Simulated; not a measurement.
# DyOs2Si2, PBE +U: a self-consistent calculation at fixed positions

Program: an electronic-structure code (development build), plane waves with its own PAW datasets. The cell is a known structure type with other elements put in, at an estimated volume. It was generated, and needn't be a real material.

## Input

Lengths are in Å, energies in eV and positions fractional. Keys for the starting density, mixing and convergence are left out.

```yaml
crystal:
  lattice:
    - [0.0, 4.121511, 0.0]
    - [4.121511, 0.0, 0.0]
    - [2.060756, 2.060756, -4.689204]
  atoms:
    - { symbol: Dy, position: [0.0, 0.0, 0.0] }
    - { symbol: Os, position: [0.75, 0.25, 0.5] }
    - { symbol: Os, position: [0.25, 0.75, 0.5] }
    - { symbol: Si, position: [0.354, 0.354, 0.292] }
    - { symbol: Si, position: [0.646, 0.646, 0.708] }
kpoints:
  mp_grid: { grid: [5, 5, 4], shift: [0.5, 0.5, 0.0] }
magnetization:
  spin_polarized: false
scf:
  occupations: { method: fermi_dirac }
hamiltonian:
  pseudopotentials: { kind: paw }
  xc: pbe
  hubbard:
    projectors: all-electron-ortho-atomic
    sites: [{ species: Dy, l: f, u_eff: 6.73 }]
basis:
  ecutwfc: 420
```

## Result

- Free energy: -34642.5516 eV per cell, -6928.5103 eV per atom (its zero depends on the PAW datasets)
- Energy extrapolated to zero smearing: -34642.5154 eV per cell
- Valence electrons: 60
- k-points at the start of the run: 33
- Spin: not polarised

Electrons near each atom are the smooth valence density's integral over a sphere (radii in Å: Dy 1.40, Os 1.40, Si 1.40). The spheres may overlap, only waves up to 11 Å⁻¹ are summed, and the values aren't ionic charges.

| Atom | Electrons |
|---|---|
| Dy 1 | 18.06 |
| Os 2 | 15.48 |
| Os 3 | 15.48 |
| Si 4 | 4.54 |
| Si 5 | 4.54 |

Eigenvalues of the Hubbard occupation matrices (for one spin):

- Dy 1 4f: 0.00 0.00 0.97 0.97 0.98 0.99 0.99

Long-wave Fourier components of the smooth valence density, as its integral over the cell times exp(-iG·r), in electrons:

| h k l | d, Å | Re | Im |
|---|---|---|---|
| 0 0 1 | 4.689 | -10.3 | 0.00 |
| 0 1 0 | 3.773 | 12.5 | 0.00 |
| 1 0 0 | 3.773 | 12.5 | 0.00 |
| 1 0 1 | 3.773 | 12.5 | 0.00 |
| 0 1 1 | 3.773 | 12.5 | 0.00 |
| 1 1 1 | 2.914 | -3.19 | 0.00 |
| 1 -1 0 | 2.914 | -3.19 | 0.00 |
| 0 1 -1 | 2.491 | 12.1 | 0.00 |
| 0 1 2 | 2.491 | 12.1 | 0.00 |
| 1 0 2 | 2.491 | 12.1 | 0.00 |
| 1 0 -1 | 2.491 | 12.1 | 0.00 |
| 1 1 0 | 2.475 | 25.1 | 0.00 |
| 1 1 2 | 2.475 | 25.1 | 0.00 |
| 1 -1 1 | 2.475 | 25.1 | 0.00 |

This state isn't known to be the ground state.
